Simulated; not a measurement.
# Bi4O10Sn2, a composed functional: a self-consistent calculation at fixed positions

Program: an electronic-structure code (development build), plane waves with its own PAW datasets. The cell is a known structure type with other elements put in, at an estimated volume. It was generated, and needn't be a real material.

## Input

Lengths are in Å, energies in eV and positions fractional. Keys for the starting density, mixing and convergence are left out.

```yaml
crystal:
  lattice:
    - [0.0, 5.55014, 0.0]
    - [7.914987, -2.77507, 0.0]
    - [0.0, 0.0, -5.431923]
  atoms:
    - { symbol: Bi, position: [0.38585, 0.33554, 0.75] }
    - { symbol: Bi, position: [0.61415, 0.66446, 0.25] }
    - { symbol: Bi, position: [0.05031, 0.66446, 0.75] }
    - { symbol: Bi, position: [0.94969, 0.33554, 0.25] }
    - { symbol: O, position: [0.579, 0.0, 0.471] }
    - { symbol: O, position: [0.421, 0.0, 0.971] }
    - { symbol: O, position: [0.2638, 0.1916, 0.334] }
    - { symbol: O, position: [0.7362, 0.8084, 0.834] }
    - { symbol: O, position: [0.0722, 0.8084, 0.334] }
    - { symbol: O, position: [0.9278, 0.1916, 0.834] }
    - { symbol: Sn, position: [0.6862, 0.0, 0.7874] }
    - { symbol: Sn, position: [0.3138, 0.0, 0.2874] }
    - { symbol: O, position: [0.735, 0.506, 0.525] }
    - { symbol: O, position: [0.265, 0.494, 0.025] }
    - { symbol: O, position: [0.229, 0.494, 0.525] }
    - { symbol: O, position: [0.771, 0.506, 0.025] }
kpoints:
  mp_grid: { grid: [4, 3, 4], shift: [0.5, 0.5, 0.0] }
magnetization:
  spin_polarized: false
scf:
  occupations: { method: fermi_dirac }
  lower_state_search: "off"
hamiltonian:
  pseudopotentials: { kind: paw }
  xc:
    exchange: { pbe: { weight: 1.0, kappa: 1.058, mu: 0.2681 } }
    correlation: pbesol
basis:
  ecutwfc: 420
```

## Result

- Free energy: -67909.4587 eV per cell, -4244.3412 eV per atom (its zero depends on the PAW datasets)
- Energy extrapolated to zero smearing: -67909.4587 eV per cell
- Valence electrons: 148
- k-points at the start of the run: 18
- Spin: not polarised

Electrons near each atom are the smooth valence density's integral over a sphere (radii in Å: Bi 1.40, O 0.95, Sn 1.40). The spheres may overlap, only waves up to 11 Å⁻¹ are summed, and the values aren't ionic charges.

| Atom | Electrons |
|---|---|
| Bi 1 | 12.65 |
| Bi 2 | 12.65 |
| Bi 3 | 12.65 |
| Bi 4 | 12.65 |
| O 5 | 6.00 |
| O 6 | 6.00 |
| O 7 | 5.85 |
| O 8 | 5.85 |
| O 9 | 5.85 |
| O 10 | 5.85 |
| Sn 11 | 14.51 |
| Sn 12 | 14.51 |
| O 13 | 5.70 |
| O 14 | 5.70 |
| O 15 | 5.70 |
| O 16 | 5.70 |

Long-wave Fourier components of the smooth valence density, as its integral over the cell times exp(-iG·r), in electrons:

| h k l | d, Å | Re | Im |
|---|---|---|---|
| 0 1 0 | 7.915 | -5.33 | 0.00 |
| 1 0 0 | 5.237 | -4.45 | 0.00 |
| 1 -1 0 | 5.237 | -4.45 | 0.00 |
| 0 2 0 | 3.958 | 15.9 | 0.00 |
| 1 1 0 | 3.824 | -27.6 | 0.00 |
| 1 -2 0 | 3.824 | -27.6 | 0.00 |
| 1 0 1 | 3.770 | -10.3 | 6.58 |
| 1 0 -1 | 3.770 | 10.3 | 6.58 |
| 1 -1 1 | 3.770 | -10.3 | 6.58 |
| 1 -1 -1 | 3.770 | 10.3 | 6.58 |
| 1 1 1 | 3.127 | -42.8 | -2.56 |
| 1 1 -1 | 3.127 | 42.8 | -2.56 |
| 1 -2 1 | 3.127 | -42.8 | -2.56 |
| 1 -2 -1 | 3.127 | 42.8 | -2.56 |

This state isn't known to be the ground state.
